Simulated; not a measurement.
# Ru3B2Ce, PBE with spin-orbit coupling: a self-consistent calculation at fixed positions

Program: an electronic-structure code (development build), plane waves with its own PAW datasets. The cell is strained, with displaced atoms. It was generated, and needn't be a real material.

## Input

Lengths are in Å, energies in eV and positions fractional. Keys for the starting density, mixing and convergence are left out.

```yaml
crystal:
  lattice:
    - [5.47941546, 0.01600318, -0.14563958]
    - [-2.72584858, 5.01873893, 0.09835525]
    - [-0.07881454, 0.01595659, 3.04772313]
  atoms:
    - { symbol: Ru, position: [0.50655333, 0.00241775, 0.52018845], spin: 2, spin_axis: [-0.02585, 0.00523, 0.99965] }
    - { symbol: Ru, position: [0.48794604, 0.51518623, 0.49154477], spin: 2, spin_axis: [-0.02585, 0.00523, 0.99965] }
    - { symbol: Ru, position: [0.00175756, 0.49728011, 0.48501924], spin: 2, spin_axis: [-0.02585, 0.00523, 0.99965] }
    - { symbol: B, position: [0.32763292, 0.65711352, 0.9963321] }
    - { symbol: B, position: [0.66148669, 0.33317673, 0.01278471] }
    - { symbol: Ce, position: [0.00172746, 0.99234616, 0.9958468], spin: 1, spin_axis: [-0.02585, 0.00523, 0.99965] }
kpoints:
  mp_grid: { grid: [4, 4, 6], shift: [0.5, 0.5, 0.5] }
magnetization:
  noncollinear: true
  spin_orbit: true
scf:
  occupations: { method: fermi_dirac }
hamiltonian:
  pseudopotentials: { kind: paw_fr }
  xc: pbe
basis:
  ecutwfc: 420
```

## Result

- Free energy: -24536.6355 eV per cell, -4089.4392 eV per atom (its zero depends on the PAW datasets)
- Energy extrapolated to zero smearing: -24536.5367 eV per cell
- Valence electrons: 66
- k-points at the start of the run: 96
- Spin: spinor wavefunctions, with every site's spin moment under 0.01 μB

Electrons near each atom are the smooth valence density's integral over a sphere (radii in Å: Ru 1.40, B 1.15, Ce 1.40). The spheres may overlap, only waves up to 11 Å⁻¹ are summed, and the values aren't ionic charges.

| Atom | Electrons |
|---|---|
| Ru 1 | 15.31 |
| Ru 2 | 15.48 |
| Ru 3 | 15.43 |
| B 4 | 3.18 |
| B 5 | 2.95 |
| Ce 6 | 9.43 |

Long-wave Fourier components of the smooth valence density, as its integral over the cell times exp(-iG·r), in electrons:

| h k l | d, Å | Re | Im |
|---|---|---|---|
| 0 1 0 | 5.027 | -7.28 | 1.17 |
| 1 0 0 | 4.820 | -7.14 | -0.76 |
| 1 -1 0 | 4.795 | -7.29 | 2.45 |
| 0 0 1 | 3.044 | -21.7 | -0.17 |
| 1 1 0 | 2.866 | -2.68 | 0.63 |
| 1 -2 0 | 2.850 | -2.41 | -3.30 |
| 2 -1 0 | 2.737 | -2.58 | -2.61 |
| 1 -1 -1 | 2.632 | 11.0 | -1.50 |
| 1 0 -1 | 2.623 | 10.7 | 1.59 |
| 0 1 1 | 2.616 | 10.6 | 2.06 |
| 0 1 -1 | 2.592 | 10.6 | -2.80 |
| 1 0 1 | 2.527 | 10.2 | -0.95 |
| 0 2 0 | 2.513 | 26.0 | -1.29 |
| 1 -1 1 | 2.513 | 10.2 | -2.54 |

This state isn't known to be the ground state. An open f shell has many self-consistent states, and a run often ends in a higher one.
